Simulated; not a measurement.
# Cr8Te8, PBE +U: a self-consistent calculation at fixed positions

Program: an electronic-structure code (development build), plane waves with its own PAW datasets. The cell is a slab in vacuum. It was generated, and needn't be a real material.

## Input

Lengths are in Å, energies in eV and positions fractional. Keys for the starting density, mixing and convergence are left out.

```yaml
crystal:
  lattice:
    - [3.821832, 0.0, 0.0]
    - [-1.960908, -3.223226, 0.0]
    - [0.0, 0.0, 34.507455]
  atoms:
    - { symbol: Cr, position: [0.031946, 0.028918, 0.056896] }
    - { symbol: Cr, position: [0.979455, 0.059864, 0.227724] }
    - { symbol: Cr, position: [0.995756, 0.026033, 0.392905] }
    - { symbol: Cr, position: [0.956319, 0.049503, 0.55202] }
    - { symbol: Cr, position: [0.938192, 0.990262, 0.142665] }
    - { symbol: Cr, position: [0.007596, 0.079062, 0.314293] }
    - { symbol: Cr, position: [0.980128, 0.987613, 0.470026] }
    - { symbol: Cr, position: [0.991174, 0.073327, 0.638735] }
    - { symbol: Te, position: [0.6395, 0.311748, 0.101407] }
    - { symbol: Te, position: [0.703672, 0.392853, 0.267372] }
    - { symbol: Te, position: [0.586568, 0.424995, 0.436125] }
    - { symbol: Te, position: [0.639148, 0.383966, 0.59968] }
    - { symbol: Te, position: [0.30495, 0.663595, 0.022548] }
    - { symbol: Te, position: [0.392122, 0.704593, 0.184065] }
    - { symbol: Te, position: [0.320505, 0.737461, 0.340854] }
    - { symbol: Te, position: [0.366143, 0.761207, 0.507856] }
kpoints:
  mp_grid: { grid: [6, 6, 1], shift: [0.5, 0.0, 0.0] }
magnetization:
  spin_polarized: false
scf:
  occupations: { method: fermi_dirac }
  lower_state_search: "off"
hamiltonian:
  pseudopotentials: { kind: paw }
  xc: pbe
  hubbard:
    projectors: all-electron-ortho-atomic
    sites: [{ species: Cr, l: d, u_eff: 1.83 }]
basis:
  ecutwfc: 420
```

## Result

- Free energy: -82831.1685 eV per cell, -5176.9480 eV per atom (its zero depends on the PAW datasets)
- Energy extrapolated to zero smearing: -82830.7289 eV per cell
- Valence electrons: 240
- k-points at the start of the run: 18
- Spin: not polarised

Electrons near each atom are the smooth valence density's integral over a sphere (radii in Å: Cr 1.40, Te 1.40). The spheres may overlap, only waves up to 11 Å⁻¹ are summed, and the values aren't ionic charges.

| Atom | Electrons |
|---|---|
| Cr 1 | 13.86 |
| Cr 2 | 13.78 |
| Cr 3 | 13.54 |
| Cr 4 | 13.48 |
| Cr 5 | 13.84 |
| Cr 6 | 14.19 |
| Cr 7 | 14.44 |
| Cr 8 | 13.19 |
| Te 9 | 14.39 |
| Te 10 | 14.41 |
| Te 11 | 14.70 |
| Te 12 | 14.34 |
| Te 13 | 14.35 |
| Te 14 | 14.48 |
| Te 15 | 14.59 |
| Te 16 | 14.50 |

Eigenvalues of the Hubbard occupation matrices (for one spin):

- Cr 1 3d: 0.36 0.45 0.51 0.67 0.78
- Cr 2 3d: 0.40 0.43 0.49 0.73 0.76
- Cr 3 3d: 0.39 0.40 0.59 0.63 0.75
- Cr 4 3d: 0.33 0.41 0.50 0.75 0.77
- Cr 5 3d: 0.39 0.47 0.50 0.69 0.77
- Cr 6 3d: 0.41 0.45 0.61 0.69 0.72
- Cr 7 3d: 0.43 0.49 0.62 0.67 0.70
- Cr 8 3d: 0.26 0.39 0.53 0.73 0.79

Long-wave Fourier components of the smooth valence density, as its integral over the cell times exp(-iG·r), in electrons:

| h k l | d, Å | Re | Im |
|---|---|---|---|
| 0 0 1 | 34.508 | -47.4 | -90.2 |
| 0 0 2 | 17.254 | 27.7 | -38.2 |
| 0 0 3 | 11.502 | -1.52 | -2.99 |
| 0 0 4 | 8.627 | -5.97 | -23.0 |
| 0 0 5 | 6.902 | 5.40 | -20.6 |
| 0 0 6 | 5.751 | 4.22 | 6.68 |
| 0 0 7 | 4.930 | -6.59 | -26.6 |
| 0 0 8 | 4.313 | 3.09 | -4.19 |
| 0 0 9 | 3.834 | 2.05 | -2.15 |
| 0 0 10 | 3.451 | -8.80 | -21.6 |
| 1 -1 0 | 3.310 | 43.6 | 16.5 |
| 1 -1 1 | 3.295 | -12.6 | -7.82 |
| 1 -1 -1 | 3.295 | -29.9 | 14.1 |
| 1 0 0 | 3.265 | 31.4 | 5.30 |

This state isn't known to be the ground state.
